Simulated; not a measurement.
# SbPd3, BLYP: a self-consistent calculation at fixed positions

Program: an electronic-structure code (development build), plane waves with its own PAW datasets. The cell is a known structure type with other elements put in, at an estimated volume. It was generated, and needn't be a real material.

## Input

Lengths are in Å, energies in eV and positions fractional. Keys for the starting density, mixing and convergence are left out.

```yaml
crystal:
  lattice:
    - [4.48593975, 0.0, 0.0]
    - [0.0, 2.77656604, 0.0]
    - [0.0, 0.0, 4.86062156]
  atoms:
    - { symbol: Sb, position: [0.0, 0.0, 0.0] }
    - { symbol: Pd, position: [0.5, 0.5, 0.17] }
    - { symbol: Pd, position: [0.0, 0.5, 0.5] }
    - { symbol: Pd, position: [0.5, 0.0, 0.65] }
kpoints:
  mp_grid: { grid: [4, 6, 4], shift: [0.5, 0.0, 0.0] }
magnetization:
  spin_polarized: false
scf:
  occupations: { method: fermi_dirac }
  lower_state_search: "off"
hamiltonian:
  pseudopotentials: { kind: paw }
  xc: blyp
basis:
  ecutwfc: 420
```

## Result

- Free energy: -27463.4726 eV per cell, -6865.8681 eV per atom (its zero depends on the PAW datasets)
- Energy extrapolated to zero smearing: -27463.4334 eV per cell
- Valence electrons: 69
- k-points at the start of the run: 24
- Spin: not polarised

Electrons near each atom are the smooth valence density's integral over a sphere (radii in Å: Sb 1.40, Pd 1.40). The spheres may overlap, only waves up to 11 Å⁻¹ are summed, and the values aren't ionic charges.

| Atom | Electrons |
|---|---|
| Sb 1 | 13.40 |
| Pd 2 | 17.55 |
| Pd 3 | 17.56 |
| Pd 4 | 17.48 |

Long-wave Fourier components of the smooth valence density, as its integral over the cell times exp(-iG·r), in electrons:

| h k l | d, Å | Re | Im |
|---|---|---|---|
| 0 0 1 | 4.861 | -4.88 | -1.00 |
| 1 0 0 | 4.486 | -3.26 | 0.00 |
| 1 0 1 | 3.297 | -1.67 | 0.83 |
| 1 0 -1 | 3.297 | -1.67 | -0.83 |
| 0 1 0 | 2.777 | -2.67 | 0.00 |
| 0 0 2 | 2.430 | 8.77 | -17.2 |
| 0 1 1 | 2.411 | 6.57 | 16.0 |
| 0 1 -1 | 2.411 | 6.57 | -16.0 |
| 1 1 0 | 2.361 | -2.19 | 0.00 |
| 1 -1 0 | 2.361 | -2.19 | 0.00 |
| 2 0 0 | 2.243 | 32.8 | 0.00 |
| 1 0 2 | 2.137 | 21.4 | 14.7 |
| 1 0 -2 | 2.137 | 21.4 | -14.7 |
| 1 1 1 | 2.124 | 23.0 | -13.6 |

This state isn't known to be the ground state.
